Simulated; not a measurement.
# NICa3, PBE: a self-consistent calculation at fixed positions

Program: an electronic-structure code (development build), plane waves with its own PAW datasets. The cell is a known structure type with other elements put in, at an estimated volume. It was generated, and needn't be a real material.

## Input

Lengths are in Å, energies in eV and positions fractional. Keys for the starting density, mixing and convergence are left out.

```yaml
crystal:
  lattice:
    - [5.053366, 0.0, 0.0]
    - [0.0, 5.053366, 0.0]
    - [0.0, 0.0, 5.053366]
  atoms:
    - { symbol: "N", position: [0.5, 0.5, 0.5] }
    - { symbol: I, position: [0.0, 0.0, 0.0] }
    - { symbol: Ca, position: [0.0, 0.5, 0.5] }
    - { symbol: Ca, position: [0.5, 0.0, 0.5] }
    - { symbol: Ca, position: [0.5, 0.5, 0.0] }
kpoints:
  mp_grid: { grid: [4, 4, 4], shift: [0.5, 0.5, 0.5] }
magnetization:
  spin_polarized: false
scf:
  occupations: { method: gaussian, width: 0.0133 }
  lower_state_search: "off"
hamiltonian:
  pseudopotentials: { kind: paw }
  xc: pbe
basis:
  ecutwfc: 420
```

## Result

- Free energy: -13350.7865 eV per cell, -2670.1573 eV per atom (its zero depends on the PAW datasets)
- Energy extrapolated to zero smearing: -13350.7852 eV per cell
- Valence electrons: 52
- k-points at the start of the run: 4
- Spin: not polarised

Electrons near each atom are the smooth valence density's integral over a sphere (radii in Å: N 1.02, I 1.40, Ca 1.40). The spheres may overlap, only waves up to 11 Å⁻¹ are summed, and the values aren't ionic charges.

| Atom | Electrons |
|---|---|
| N 1 | 4.66 |
| I 2 | 15.06 |
| Ca 3 | 8.49 |
| Ca 4 | 8.49 |
| Ca 5 | 8.49 |

Long-wave Fourier components of the smooth valence density, as its integral over the cell times exp(-iG·r), in electrons:

| h k l | d, Å | Re | Im |
|---|---|---|---|
| 0 0 1 | 5.053 | 1.44 | 0.00 |
| 0 1 0 | 5.053 | 1.44 | 0.00 |
| 1 0 0 | 5.053 | 1.44 | 0.00 |
| 0 1 1 | 3.573 | 9.17 | 0.00 |
| 0 1 -1 | 3.573 | 9.17 | 0.00 |
| 1 0 1 | 3.573 | 9.17 | 0.00 |
| 1 0 -1 | 3.573 | 9.17 | 0.00 |
| 1 1 0 | 3.573 | 9.17 | 0.00 |
| 1 -1 0 | 3.573 | 9.17 | 0.00 |
| 1 1 1 | 2.918 | 22.8 | 0.00 |
| 1 1 -1 | 2.918 | 22.8 | 0.00 |
| 1 -1 1 | 2.918 | 22.8 | 0.00 |
| 1 -1 -1 | 2.918 | 22.8 | 0.00 |
| 0 0 2 | 2.527 | 26.1 | 0.00 |

This state isn't known to be the ground state.
